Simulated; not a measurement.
# Se8As2Ti6, a composed functional: a self-consistent calculation at fixed positions

Program: an electronic-structure code (development build), plane waves with its own PAW datasets. The cell is a slab in vacuum. It was generated, and needn't be a real material.

## Input

Lengths are in Å, energies in eV and positions fractional. Keys for the starting density, mixing and convergence are left out.

```yaml
crystal:
  lattice:
    - [6.248925, 0.0, 0.0]
    - [-0.485556, -6.832341, 0.0]
    - [0.0, 0.0, 17.163794]
  atoms:
    - { symbol: Se, position: [0.583609, 0.643082, 0.386839] }
    - { symbol: Se, position: [0.120397, 0.299734, 0.168779] }
    - { symbol: As, position: [0.9527, 0.644018, 0.392973] }
    - { symbol: As, position: [0.472243, 0.318346, 0.170317] }
    - { symbol: Se, position: [0.068741, 0.333702, 0.391021] }
    - { symbol: Se, position: [0.598223, 0.622056, 0.173091] }
    - { symbol: Ti, position: [0.947597, 0.165986, 0.28198] }
    - { symbol: Ti, position: [0.44688, 0.795885, 0.28263] }
    - { symbol: Ti, position: [0.97979, 0.171723, 0.052425] }
    - { symbol: Ti, position: [0.486966, 0.816936, 0.062523] }
    - { symbol: Se, position: [0.572346, 0.142582, 0.271276] }
    - { symbol: Se, position: [0.075159, 0.818296, 0.287865] }
    - { symbol: Se, position: [0.598254, 0.159028, 0.064256] }
    - { symbol: Se, position: [0.102164, 0.82635, 0.053838] }
    - { symbol: Ti, position: [0.454508, 0.306198, 0.391854] }
    - { symbol: Ti, position: [0.982915, 0.620512, 0.169542] }
kpoints:
  mp_grid: { grid: [3, 3, 1], shift: [0.5, 0.0, 0.0] }
magnetization:
  spin_polarized: false
scf:
  occupations: { method: fermi_dirac }
  lower_state_search: "off"
hamiltonian:
  pseudopotentials: { kind: paw }
  xc: { exchange: { slater: 0.77, pbe: 0.23 }, correlation: lyp }
basis:
  ecutwfc: 420
```

## Result

- Free energy: -67180.5708 eV per cell, -4198.7857 eV per atom (its zero depends on the PAW datasets)
- Energy extrapolated to zero smearing: -67180.1359 eV per cell
- Valence electrons: 230
- k-points at the start of the run: 5
- Spin: not polarised

Electrons near each atom are the smooth valence density's integral over a sphere (radii in Å: Se 1.40, As 1.40, Ti 1.40). The spheres may overlap, only waves up to 11 Å⁻¹ are summed, and the values aren't ionic charges.

| Atom | Electrons |
|---|---|
| Se 1 | 15.37 |
| Se 2 | 15.62 |
| As 3 | 14.32 |
| As 4 | 14.85 |
| Se 5 | 15.33 |
| Se 6 | 15.54 |
| Ti 7 | 11.25 |
| Ti 8 | 11.27 |
| Ti 9 | 10.97 |
| Ti 10 | 10.92 |
| Se 11 | 15.50 |
| Se 12 | 15.42 |
| Se 13 | 15.32 |
| Se 14 | 15.14 |
| Ti 15 | 10.92 |
| Ti 16 | 11.07 |

Long-wave Fourier components of the smooth valence density, as its integral over the cell times exp(-iG·r), in electrons:

| h k l | d, Å | Re | Im |
|---|---|---|---|
| 0 0 1 | 17.164 | 23.7 | -162 |
| 0 0 2 | 8.582 | -28.9 | -7.68 |
| 0 1 0 | 6.832 | -9.27 | -5.17 |
| 0 1 1 | 6.348 | 21.4 | 6.25 |
| 0 1 -1 | 6.348 | 31.3 | -16.0 |
| 1 0 0 | 6.233 | -0.80 | -0.69 |
| 1 0 1 | 5.859 | -6.12 | 1.25 |
| 1 0 -1 | 5.859 | -5.22 | -5.91 |
| 0 0 3 | 5.721 | 21.3 | -44.6 |
| 0 1 2 | 5.345 | -4.67 | -8.02 |
| 0 1 -2 | 5.345 | 15.8 | 14.6 |
| 1 0 2 | 5.043 | 4.59 | 10.9 |
| 1 0 -2 | 5.043 | 9.42 | -10.1 |
| 1 -1 0 | 4.777 | -0.02 | -7.49 |

This state isn't known to be the ground state.
